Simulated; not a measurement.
# Ge8Li7, r2SCAN: a self-consistent calculation at fixed positions

Program: an electronic-structure code (development build), plane waves with its own PAW datasets. The cell is a crystal's, with a point defect. It was generated, and needn't be a real material.

## Input

Lengths are in Å, energies in eV and positions fractional. Keys for the starting density, mixing and convergence are left out.

```yaml
crystal:
  lattice:
    - [-0.041355, 0.105277, 5.539672]
    - [4.865699, -5.23124, 2.646071]
    - [4.519263, 4.843448, -2.715883]
  atoms:
    - { symbol: Ge, position: [0.552639, 0.156924, 0.061662] }
    - { symbol: Ge, position: [0.218513, 0.444973, 0.156225] }
    - { symbol: Ge, position: [0.162567, 0.340581, 0.445978] }
    - { symbol: Ge, position: [0.982798, 0.058905, 0.335445] }
    - { symbol: Ge, position: [0.449714, 0.839476, 0.939536] }
    - { symbol: Ge, position: [0.793204, 0.550032, 0.842176] }
    - { symbol: Ge, position: [0.834503, 0.656739, 0.551694] }
    - { symbol: Ge, position: [0.991372, 0.952054, 0.655962] }
    - { symbol: Li, position: [0.961421, 0.192333, 0.960599] }
    - { symbol: Li, position: [0.648759, 0.54829, 0.19621] }
    - { symbol: Li, position: [0.69141, 0.297777, 0.54012] }
    - { symbol: Li, position: [0.036664, 0.799848, 0.050749] }
    - { symbol: Li, position: [0.344239, 0.459506, 0.802586] }
    - { symbol: Li, position: [0.300368, 0.693768, 0.454778] }
    - { symbol: Li, position: [0.495123, 0.044407, 0.695871] }
kpoints:
  mp_grid: { grid: [4, 3, 3], shift: [0.5, 0.5, 0.5] }
magnetization:
  spin_polarized: false
scf:
  occupations: { method: fermi_dirac }
  lower_state_search: "off"
hamiltonian:
  pseudopotentials: { kind: paw }
  xc: r2scan
basis:
  ecutwfc: 500
```

## Result

- Free energy: -35862.3795 eV per cell, -2390.8253 eV per atom (its zero depends on the PAW datasets)
- Energy extrapolated to zero smearing: -35862.3287 eV per cell
- Valence electrons: 133
- k-points at the start of the run: 18
- Spin: not polarised

Electrons near each atom are the smooth valence density's integral over a sphere (radii in Å: Ge 1.40, Li 1.40). The spheres may overlap, only waves up to 11 Å⁻¹ are summed, and the values aren't ionic charges.

| Atom | Electrons |
|---|---|
| Ge 1 | 13.04 |
| Ge 2 | 13.11 |
| Ge 3 | 13.03 |
| Ge 4 | 13.06 |
| Ge 5 | 12.96 |
| Ge 6 | 13.10 |
| Ge 7 | 13.02 |
| Ge 8 | 13.04 |
| Li 9 | 2.75 |
| Li 10 | 2.74 |
| Li 11 | 2.79 |
| Li 12 | 2.74 |
| Li 13 | 2.74 |
| Li 14 | 2.71 |
| Li 15 | 2.74 |

Long-wave Fourier components of the smooth valence density, as its integral over the cell times exp(-iG·r), in electrons:

| h k l | d, Å | Re | Im |
|---|---|---|---|
| 0 1 0 | 7.170 | -2.61 | -1.79 |
| 0 0 1 | 6.627 | 0.79 | 1.60 |
| 0 1 -1 | 5.075 | 23.6 | -1.21 |
| 1 0 0 | 4.935 | 16.8 | 1.88 |
| 1 0 -1 | 4.793 | -15.8 | 0.74 |
| 1 1 -1 | 4.790 | -18.7 | 2.43 |
| 1 1 0 | 4.739 | -13.1 | 1.78 |
| 0 1 1 | 4.681 | -21.9 | 2.21 |
| 1 -1 0 | 3.615 | 12.9 | 2.04 |
| 0 2 0 | 3.585 | 14.9 | -2.54 |
| 1 -1 -1 | 3.484 | -51.1 | 1.82 |
| 1 2 -1 | 3.480 | 6.63 | 0.68 |
| 1 0 1 | 3.447 | -50.1 | -2.66 |
| 1 2 0 | 3.392 | 53.4 | 1.40 |

This state isn't known to be the ground state.
